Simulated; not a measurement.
# TlCs2F5Bi, r2SCAN: a self-consistent calculation at fixed positions

Program: an electronic-structure code (development build), plane waves with its own PAW datasets. The cell is a crystal's, with a point defect. It was generated, and needn't be a real material.

## Input

Lengths are in Å, energies in eV and positions fractional. Keys for the starting density, mixing and convergence are left out.

```yaml
crystal:
  lattice:
    - [0.011508, 5.06165, 4.937265]
    - [4.891391, -0.003654, 4.952427]
    - [4.935722, 5.121144, -0.047985]
  atoms:
    - { symbol: Tl, position: [0.490531, 0.527825, 0.47154] }
    - { symbol: Cs, position: [0.255999, 0.267847, 0.228244] }
    - { symbol: Cs, position: [0.787842, 0.707206, 0.713156] }
    - { symbol: F, position: [0.729598, 0.191115, 0.273622] }
    - { symbol: F, position: [0.21099, 0.741166, 0.29748] }
    - { symbol: F, position: [0.187309, 0.805717, 0.750493] }
    - { symbol: F, position: [0.710009, 0.190799, 0.810051] }
    - { symbol: F, position: [0.762954, 0.78759, 0.257387] }
    - { symbol: Bi, position: [0.018758, 0.013995, 0.983156] }
kpoints:
  mp_grid: { grid: [3, 3, 3], shift: [0.5, 0.5, 0.5] }
magnetization:
  spin_polarized: false
scf:
  occupations: { method: fermi_dirac }
  lower_state_search: "off"
hamiltonian:
  pseudopotentials: { kind: paw }
  xc: r2scan
basis:
  ecutwfc: 500
```

## Result

- Free energy: -39295.6573 eV per cell, -4366.1841 eV per atom (its zero depends on the PAW datasets)
- Energy extrapolated to zero smearing: -39295.6049 eV per cell
- Valence electrons: 81
- k-points at the start of the run: 14
- Spin: not polarised

Electrons near each atom are the smooth valence density's integral over a sphere (radii in Å: Tl 1.40, Cs 1.40, F 0.96, Bi 1.40). The spheres may overlap, only waves up to 11 Å⁻¹ are summed, and the values aren't ionic charges.

| Atom | Electrons |
|---|---|
| Tl 1 | 11.16 |
| Cs 2 | 6.67 |
| Cs 3 | 6.67 |
| F 4 | 6.67 |
| F 5 | 6.68 |
| F 6 | 6.70 |
| F 7 | 6.65 |
| F 8 | 6.66 |
| Bi 9 | 12.51 |

Long-wave Fourier components of the smooth valence density, as its integral over the cell times exp(-iG·r), in electrons:

| h k l | d, Å | Re | Im |
|---|---|---|---|
| 0 0 1 | 5.818 | 0.05 | -7.50 |
| 0 1 0 | 5.749 | 7.46 | 7.51 |
| 1 1 1 | 5.744 | 5.86 | 4.81 |
| 1 0 0 | 5.728 | 4.81 | 5.02 |
| 1 0 1 | 5.093 | 15.7 | 4.39 |
| 1 1 0 | 4.968 | 27.1 | 8.57 |
| 0 1 1 | 4.907 | 17.2 | -5.29 |
| 0 1 -1 | 3.579 | 19.3 | -9.50 |
| 1 1 2 | 3.554 | 6.51 | 3.02 |
| 2 1 1 | 3.534 | 19.0 | 2.30 |
| 1 -1 0 | 3.514 | 8.18 | -2.15 |
| 1 0 -1 | 3.503 | 16.8 | -2.56 |
| 1 2 1 | 3.480 | 19.5 | 3.96 |
| 1 0 2 | 3.075 | -3.43 | -7.55 |

This state isn't known to be the ground state.
